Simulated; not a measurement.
# P2Ge2CsZnF3, r2SCAN: a self-consistent calculation at fixed positions

Program: an electronic-structure code (development build), plane waves with its own PAW datasets. The cell is a stack of two films. It was generated, and needn't be a real material.

## Input

Lengths are in Å, energies in eV and positions fractional. Keys for the starting density, mixing and convergence are left out.

```yaml
crystal:
  lattice:
    - [3.971847, 0.001175, -0.087641]
    - [-0.900564, 3.805223, -0.038834]
    - [-0.238091, -0.169884, 11.048387]
  atoms:
    - { symbol: P, position: [0.907475, 0.317003, 0.128189] }
    - { symbol: P, position: [0.255491, 0.986801, 0.33609] }
    - { symbol: Ge, position: [0.570543, 0.643595, 0.078553] }
    - { symbol: Ge, position: [0.906078, 0.319422, 0.287704] }
    - { symbol: Cs, position: [0.591747, 0.351774, 0.818996] }
    - { symbol: Zn, position: [0.088516, 0.84784, 0.562585] }
    - { symbol: F, position: [0.588938, 0.847783, 0.56361] }
    - { symbol: F, position: [0.083579, 0.350745, 0.563199] }
    - { symbol: F, position: [0.091245, 0.845998, 0.820736] }
kpoints:
  mp_grid: { grid: [5, 5, 2], shift: [0.5, 0.0, 0.5] }
magnetization:
  spin_polarized: false
scf:
  occupations: { method: fermi_dirac }
  lower_state_search: "off"
hamiltonian:
  pseudopotentials: { kind: paw }
  xc: r2scan
basis:
  ecutwfc: 500
```

## Result

- Free energy: -21561.1791 eV per cell, -2395.6866 eV per atom (its zero depends on the PAW datasets)
- Energy extrapolated to zero smearing: -21561.1317 eV per cell
- Valence electrons: 80
- k-points at the start of the run: 25
- Spin: not polarised

Electrons near each atom are the smooth valence density's integral over a sphere (radii in Å: P 1.39, Ge 1.40, Cs 1.40, Zn 1.40, F 0.96). The spheres may overlap, only waves up to 11 Å⁻¹ are summed, and the values aren't ionic charges.

| Atom | Electrons |
|---|---|
| P 1 | 5.74 |
| P 2 | 4.47 |
| Ge 3 | 12.94 |
| Ge 4 | 13.82 |
| Cs 5 | 6.79 |
| Zn 6 | 11.50 |
| F 7 | 6.74 |
| F 8 | 6.75 |
| F 9 | 6.75 |

Long-wave Fourier components of the smooth valence density, as its integral over the cell times exp(-iG·r), in electrons:

| h k l | d, Å | Re | Im |
|---|---|---|---|
| 0 0 1 | 11.037 | -7.49 | -3.29 |
| 0 0 2 | 5.518 | 2.35 | -11.9 |
| 1 0 0 | 3.862 | 10.9 | 3.83 |
| 0 1 0 | 3.804 | -3.58 | 5.60 |
| 1 0 -1 | 3.703 | -25.0 | 9.97 |
| 0 0 3 | 3.679 | -9.59 | 12.8 |
| 0 1 -1 | 3.631 | 0.30 | -7.17 |
| 1 0 1 | 3.590 | -6.00 | 7.48 |
| 0 1 1 | 3.563 | -22.1 | 10.7 |
| 1 0 -2 | 3.240 | -10.4 | -9.97 |
| 0 1 -2 | 3.178 | -9.83 | 12.8 |
| 1 0 2 | 3.093 | -6.58 | 2.00 |
| 1 -1 0 | 3.090 | -1.66 | 2.49 |
| 0 1 2 | 3.088 | 13.9 | 19.1 |

This state isn't known to be the ground state.
